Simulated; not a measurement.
# F6Rb2Th, PBE: a self-consistent calculation at fixed positions

Program: an electronic-structure code (development build), plane waves with its own PAW datasets. The cell is strained, with displaced atoms. It was generated, and needn't be a real material.

## Input

Lengths are in Å, energies in eV and positions fractional. Keys for the starting density, mixing and convergence are left out.

```yaml
crystal:
  lattice:
    - [3.345324, 5.937077, -0.069339]
    - [-3.389587, 5.962632, -0.061872]
    - [-0.004175, -0.042356, 3.829874]
  atoms:
    - { symbol: F, position: [0.232278, 0.78032, 0.512829] }
    - { symbol: F, position: [0.756581, 0.00388, 0.511926] }
    - { symbol: F, position: [0.004207, 0.208889, 0.515608] }
    - { symbol: Rb, position: [0.342562, 0.31785, 0.466019] }
    - { symbol: Rb, position: [0.681712, 0.667617, 0.496581] }
    - { symbol: F, position: [0.644135, 0.362658, 0.007361] }
    - { symbol: F, position: [0.362884, 0.994594, 0.985349] }
    - { symbol: F, position: [0.997202, 0.634338, 0.981449] }
    - { symbol: Th, position: [0.991238, 0.981701, 0.982356] }
kpoints:
  mp_grid: { grid: [3, 3, 5], shift: [0.0, 0.0, 0.5] }
magnetization:
  spin_polarized: false
scf:
  occupations: { method: fermi_dirac }
  lower_state_search: "off"
hamiltonian:
  pseudopotentials: { kind: paw }
  xc: pbe
basis:
  ecutwfc: 420
```

## Result

- Free energy: -24633.3194 eV per cell, -2737.0355 eV per atom (its zero depends on the PAW datasets)
- Energy extrapolated to zero smearing: -24633.3194 eV per cell
- Valence electrons: 72
- k-points at the start of the run: 23
- Spin: not polarised

Electrons near each atom are the smooth valence density's integral over a sphere (radii in Å: F 0.96, Rb 1.40, Th 1.40). The spheres may overlap, only waves up to 11 Å⁻¹ are summed, and the values aren't ionic charges.

| Atom | Electrons |
|---|---|
| F 1 | 6.72 |
| F 2 | 6.74 |
| F 3 | 6.71 |
| Rb 4 | 7.50 |
| Rb 5 | 7.50 |
| F 6 | 6.68 |
| F 7 | 6.67 |
| F 8 | 6.70 |
| Th 9 | 8.38 |

Long-wave Fourier components of the smooth valence density, as its integral over the cell times exp(-iG·r), in electrons:

| h k l | d, Å | Re | Im |
|---|---|---|---|
| 1 1 0 | 5.949 | 6.91 | 0.60 |
| 0 1 0 | 5.880 | 9.36 | 0.69 |
| 1 0 0 | 5.842 | 7.30 | 1.12 |
| 0 0 1 | 3.829 | -5.15 | 1.92 |
| 1 2 0 | 3.429 | 3.10 | -4.81 |
| 2 1 0 | 3.406 | 1.32 | 4.03 |
| 1 -1 0 | 3.367 | 1.50 | -6.38 |
| 1 1 -1 | 3.253 | -0.39 | -0.18 |
| 0 1 -1 | 3.222 | -0.12 | -1.12 |
| 1 0 -1 | 3.222 | 0.63 | -1.98 |
| 0 1 1 | 3.196 | -3.11 | 2.57 |
| 1 1 1 | 3.188 | 0.87 | 1.05 |
| 1 0 1 | 3.184 | 0.33 | 2.36 |
| 2 2 0 | 2.974 | -0.63 | -1.66 |

This state isn't known to be the ground state.
